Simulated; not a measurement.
# Be2Br2F2, r2SCAN0: a self-consistent calculation at fixed positions

Program: an electronic-structure code (development build), plane waves with its own PAW datasets. The cell is a known structure type with other elements put in, at an estimated volume. It was generated, and needn't be a real material.

## Input

Lengths are in Å, energies in eV and positions fractional. Keys for the starting density, mixing and convergence are left out.

```yaml
crystal:
  lattice:
    - [3.631845, 0.0, 0.0]
    - [0.0, 3.631845, 0.0]
    - [0.0, 0.0, 6.971829]
  atoms:
    - { symbol: Be, position: [0.0, 0.5, 0.1789] }
    - { symbol: Be, position: [0.5, 0.0, 0.8211] }
    - { symbol: Br, position: [0.0, 0.5, 0.6183] }
    - { symbol: Br, position: [0.5, 0.0, 0.3817] }
    - { symbol: F, position: [0.0, 0.0, 0.0] }
    - { symbol: F, position: [0.5, 0.5, 0.0] }
kpoints:
  mp_grid: { grid: [3, 3, 2], shift: [0, 0, 0] }
magnetization:
  spin_polarized: false
scf:
  occupations: { method: fermi_dirac }
hamiltonian:
  pseudopotentials: { kind: paw }
  xc: r2scan0
basis:
  ecutwfc: 500
```

## Result

The hybrid ran on the mesh above. Its free energy and density were then corrected to a 5×5×3 mesh, by adding the change that an r2SCAN run showed between the two meshes.

- Free energy: -7389.7863 eV per cell, -1231.6311 eV per atom (its zero depends on the PAW datasets)
- Valence electrons: 32
- k-points at the start of the run: 6
- Spin: not polarised

Electrons near each atom are the smooth valence density's integral over a sphere (radii in Å: Be 1.31, Br 1.40, F 0.96). The spheres may overlap, only waves up to 11 Å⁻¹ are summed, and the values aren't ionic charges.

| Atom | Electrons |
|---|---|
| Be 1 | 0.86 |
| Be 2 | 0.86 |
| Br 3 | 6.13 |
| Br 4 | 6.13 |
| F 5 | 6.71 |
| F 6 | 6.71 |

Long-wave Fourier components of the smooth valence density, as its integral over the cell times exp(-iG·r), in electrons:

| h k l | d, Å | Re | Im |
|---|---|---|---|
| 0 0 1 | 6.972 | 5.83 | 0.00 |
| 0 0 2 | 3.486 | 11.7 | 0.00 |
| 0 1 1 | 3.221 | 0.00 | -3.93 |
| 0 1 -1 | 3.221 | 0.00 | 3.93 |
| 1 0 1 | 3.221 | 0.00 | 3.93 |
| 1 0 -1 | 3.221 | 0.00 | -3.93 |
| 1 1 0 | 2.568 | 5.89 | 0.00 |
| 1 -1 0 | 2.568 | 5.89 | 0.00 |
| 0 1 2 | 2.515 | 0.00 | 3.88 |
| 0 1 -2 | 2.515 | 0.00 | -3.88 |
| 1 0 2 | 2.515 | 0.00 | -3.88 |
| 1 0 -2 | 2.515 | 0.00 | 3.88 |
| 1 1 1 | 2.410 | 12.0 | 0.00 |
| 1 1 -1 | 2.410 | 12.0 | 0.00 |

This state isn't known to be the ground state.
